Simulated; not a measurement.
# Cd2B4Li4, PBE: a self-consistent calculation at fixed positions

Program: an electronic-structure code (development build), plane waves with its own PAW datasets. The cell is a known structure type with other elements put in, at an estimated volume. It was generated, and needn't be a real material.

## Input

Lengths are in Å, energies in eV and positions fractional. Keys for the starting density, mixing and convergence are left out.

```yaml
crystal:
  lattice:
    - [4.619962, 0.0, 0.0]
    - [0.0, 4.619962, 0.0]
    - [0.0, 0.0, 7.931368]
  atoms:
    - { symbol: Cd, position: [0.0, 0.5, 0.2184] }
    - { symbol: Cd, position: [0.5, 0.0, 0.7816] }
    - { symbol: B, position: [0.2424, 0.5, 0.0501] }
    - { symbol: B, position: [0.5, 0.7576, 0.9499] }
    - { symbol: B, position: [0.7576, 0.5, 0.0501] }
    - { symbol: B, position: [0.5, 0.2424, 0.9499] }
    - { symbol: Li, position: [0.0, 0.0, 0.5] }
    - { symbol: Li, position: [0.5, 0.5, 0.5] }
    - { symbol: Li, position: [0.5, 0.0, 0.2113] }
    - { symbol: Li, position: [0.0, 0.5, 0.7887] }
kpoints:
  mp_grid: { grid: [4, 4, 3], shift: [0.5, 0.5, 0.5] }
magnetization:
  spin_polarized: false
scf:
  occupations: { method: methfessel_paxton, width: 0.0392 }
  lower_state_search: "off"
hamiltonian:
  pseudopotentials: { kind: paw }
  xc: pbe
basis:
  ecutwfc: 420
```

## Result

- Free energy: -17938.7529 eV per cell, -1793.8753 eV per atom (its zero depends on the PAW datasets)
- Energy extrapolated to zero smearing: -17938.7520 eV per cell
- Valence electrons: 64
- k-points at the start of the run: 6
- Spin: not polarised

Electrons near each atom are the smooth valence density's integral over a sphere (radii in Å: Cd 1.40, B 1.15, Li 1.40). The spheres may overlap, only waves up to 11 Å⁻¹ are summed, and the values aren't ionic charges.

| Atom | Electrons |
|---|---|
| Cd 1 | 19.62 |
| Cd 2 | 19.62 |
| B 3 | 3.38 |
| B 4 | 3.38 |
| B 5 | 3.38 |
| B 6 | 3.38 |
| Li 7 | 2.41 |
| Li 8 | 2.43 |
| Li 9 | 2.57 |
| Li 10 | 2.57 |

Long-wave Fourier components of the smooth valence density, as its integral over the cell times exp(-iG·r), in electrons:

| h k l | d, Å | Re | Im |
|---|---|---|---|
| 0 0 1 | 7.931 | 13.6 | 0.00 |
| 0 1 0 | 4.620 | -4.25 | 0.00 |
| 1 0 0 | 4.620 | -4.25 | 0.00 |
| 0 1 1 | 3.992 | -3.46 | 27.9 |
| 0 1 -1 | 3.992 | -3.46 | -27.9 |
| 1 0 1 | 3.992 | -3.46 | -27.9 |
| 1 0 -1 | 3.992 | -3.46 | 27.9 |
| 0 0 2 | 3.966 | -21.9 | 0.00 |
| 1 1 0 | 3.267 | -28.6 | 0.00 |
| 1 -1 0 | 3.267 | -28.6 | 0.00 |
| 1 1 1 | 3.021 | -10.0 | 0.00 |
| 1 1 -1 | 3.021 | -10.0 | 0.00 |
| 1 -1 1 | 3.021 | -10.0 | 0.00 |
| 1 -1 -1 | 3.021 | -10.0 | 0.00 |

This state isn't known to be the ground state.
